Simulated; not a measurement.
# Ti2N2Cl2, a composed functional: a self-consistent calculation at fixed positions

Program: an electronic-structure code (development build), plane waves with its own PAW datasets. The cell is a known structure type with other elements put in, then strained and with its atoms displaced. It was generated, and needn't be a real material.

## Input

Lengths are in Å, energies in eV and positions fractional. Keys for the starting density, mixing and convergence are left out.

```yaml
crystal:
  lattice:
    - [3.792595, -0.021342, 0.023875]
    - [-0.018201, 3.320943, -0.006818]
    - [0.050657, -0.016963, 8.071881]
  atoms:
    - { symbol: Ti, position: [0.001607, 0.504343, 0.078607], spin: 1.0 }
    - { symbol: Ti, position: [0.491982, 0.006183, 0.920477], spin: 1.0 }
    - { symbol: "N", position: [0.998722, 0.987277, 0.950058] }
    - { symbol: "N", position: [0.498975, 0.501602, 0.048977] }
    - { symbol: Cl, position: [0.999078, 0.009017, 0.324534] }
    - { symbol: Cl, position: [0.514143, 0.498982, 0.669592] }
kpoints:
  mp_grid: { grid: [3, 3, 1], shift: [0, 0, 0] }
magnetization:
  spin_polarized: true
scf:
  occupations: { method: fermi_dirac }
hamiltonian:
  pseudopotentials: { kind: paw }
  xc:
    exchange: pbe
    correlation: pbe
    exx: { coeff: 0.258, omega: 0.128 }
basis:
  ecutwfc: 420
```

## Result

The hybrid ran on the mesh above. Its free energy and density were then corrected to a 5×5×3 mesh, by adding the change that a PBE run showed between the two meshes.

- Free energy: -7935.3583 eV per cell, -1322.5597 eV per atom (its zero depends on the PAW datasets)
- Valence electrons: 48
- k-points at the start of the run: 5
- Spin: collinear, with every site's spin moment under 0.01 μB

Electrons near each atom are the smooth valence density's integral over a sphere (radii in Å: Ti 1.40, N 1.02, Cl 1.28). The spheres may overlap, only waves up to 11 Å⁻¹ are summed, and the values aren't ionic charges.

| Atom | Electrons |
|---|---|
| Ti 1 | 11.88 |
| Ti 2 | 11.85 |
| N 3 | 5.20 |
| N 4 | 5.20 |
| Cl 5 | 6.19 |
| Cl 6 | 6.18 |

Long-wave Fourier components of the smooth valence density, as its integral over the cell times exp(-iG·r), in electrons:

| h k l | d, Å | Re | Im |
|---|---|---|---|
| 0 0 1 | 8.071 | 22.2 | -0.02 |
| 0 0 2 | 4.036 | 10.7 | -0.12 |
| 1 0 0 | 3.792 | 0.03 | -0.09 |
| 1 0 1 | 3.449 | -0.01 | -13.0 |
| 1 0 -1 | 3.416 | 0.32 | 11.7 |
| 0 1 0 | 3.321 | -0.02 | 0.00 |
| 0 1 -1 | 3.075 | 0.10 | -2.24 |
| 0 1 1 | 3.067 | 0.06 | 2.91 |
| 1 0 2 | 2.781 | 0.26 | -2.84 |
| 1 0 -2 | 2.746 | -0.55 | 2.08 |
| 0 0 3 | 2.691 | 10.9 | 0.37 |
| 0 1 -2 | 2.569 | -0.57 | -18.1 |
| 0 1 2 | 2.559 | 0.07 | 18.6 |
| 1 -1 0 | 2.512 | -1.12 | -0.91 |

This state isn't known to be the ground state.
